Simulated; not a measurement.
# Ni5Sr, PBEsol: a self-consistent calculation at fixed positions

Program: an electronic-structure code (development build), plane waves with its own PAW datasets. The cell is a known structure type with other elements put in, then strained and with its atoms displaced. It was generated, and needn't be a real material.

## Input

Lengths are in Å, energies in eV and positions fractional. Keys for the starting density, mixing and convergence are left out.

```yaml
crystal:
  lattice:
    - [4.86453, 0.04047, 0.021224]
    - [-2.397217, 4.232241, -0.096813]
    - [0.017161, -0.080485, 4.050346]
  atoms:
    - { symbol: Ni, position: [0.511408, 0.006207, 0.503877] }
    - { symbol: Ni, position: [0.513236, 0.497788, 0.48727] }
    - { symbol: Ni, position: [0.998929, 0.491187, 0.503407] }
    - { symbol: Ni, position: [0.338476, 0.669057, 0.000825] }
    - { symbol: Ni, position: [0.666032, 0.325117, 0.997715] }
    - { symbol: Sr, position: [0.003905, 0.997369, 0.012352] }
kpoints:
  mp_grid: { grid: [4, 4, 5], shift: [0.5, 0.5, 0.5] }
magnetization:
  spin_polarized: false
scf:
  occupations: { method: gaussian, width: 0.2003 }
  lower_state_search: "off"
hamiltonian:
  pseudopotentials: { kind: paw }
  xc: pbesol
basis:
  ecutwfc: 420
```

## Result

- Free energy: -32516.9128 eV per cell, -5419.4855 eV per atom (its zero depends on the PAW datasets)
- Energy extrapolated to zero smearing: -32516.8192 eV per cell
- Valence electrons: 100
- k-points at the start of the run: 40
- Spin: not polarised

Electrons near each atom are the smooth valence density's integral over a sphere (radii in Å: Ni 1.38, Sr 1.40). The spheres may overlap, only waves up to 11 Å⁻¹ are summed, and the values aren't ionic charges.

| Atom | Electrons |
|---|---|
| Ni 1 | 17.88 |
| Ni 2 | 17.88 |
| Ni 3 | 17.85 |
| Ni 4 | 17.77 |
| Ni 5 | 17.84 |
| Sr 6 | 8.27 |

Long-wave Fourier components of the smooth valence density, as its integral over the cell times exp(-iG·r), in electrons:

| h k l | d, Å | Re | Im |
|---|---|---|---|
| 1 0 0 | 4.252 | -24.9 | 2.57 |
| 0 1 0 | 4.250 | -23.6 | -1.84 |
| 1 -1 0 | 4.191 | -24.9 | 0.01 |
| 0 0 1 | 4.048 | -8.88 | -0.88 |
| 0 1 -1 | 2.992 | 5.09 | 0.60 |
| 1 -1 1 | 2.953 | 4.35 | -1.64 |
| 1 0 -1 | 2.950 | 4.15 | -2.72 |
| 1 0 1 | 2.914 | 3.74 | -1.46 |
| 0 1 1 | 2.874 | 5.35 | 2.00 |
| 1 -1 -1 | 2.872 | 4.03 | 2.55 |
| 1 1 0 | 2.466 | 15.7 | -0.18 |
| 2 -1 0 | 2.432 | 15.5 | 0.06 |
| 1 -2 0 | 2.430 | 15.4 | -1.41 |
| 1 1 -1 | 2.135 | 35.7 | 1.78 |

This state isn't known to be the ground state.
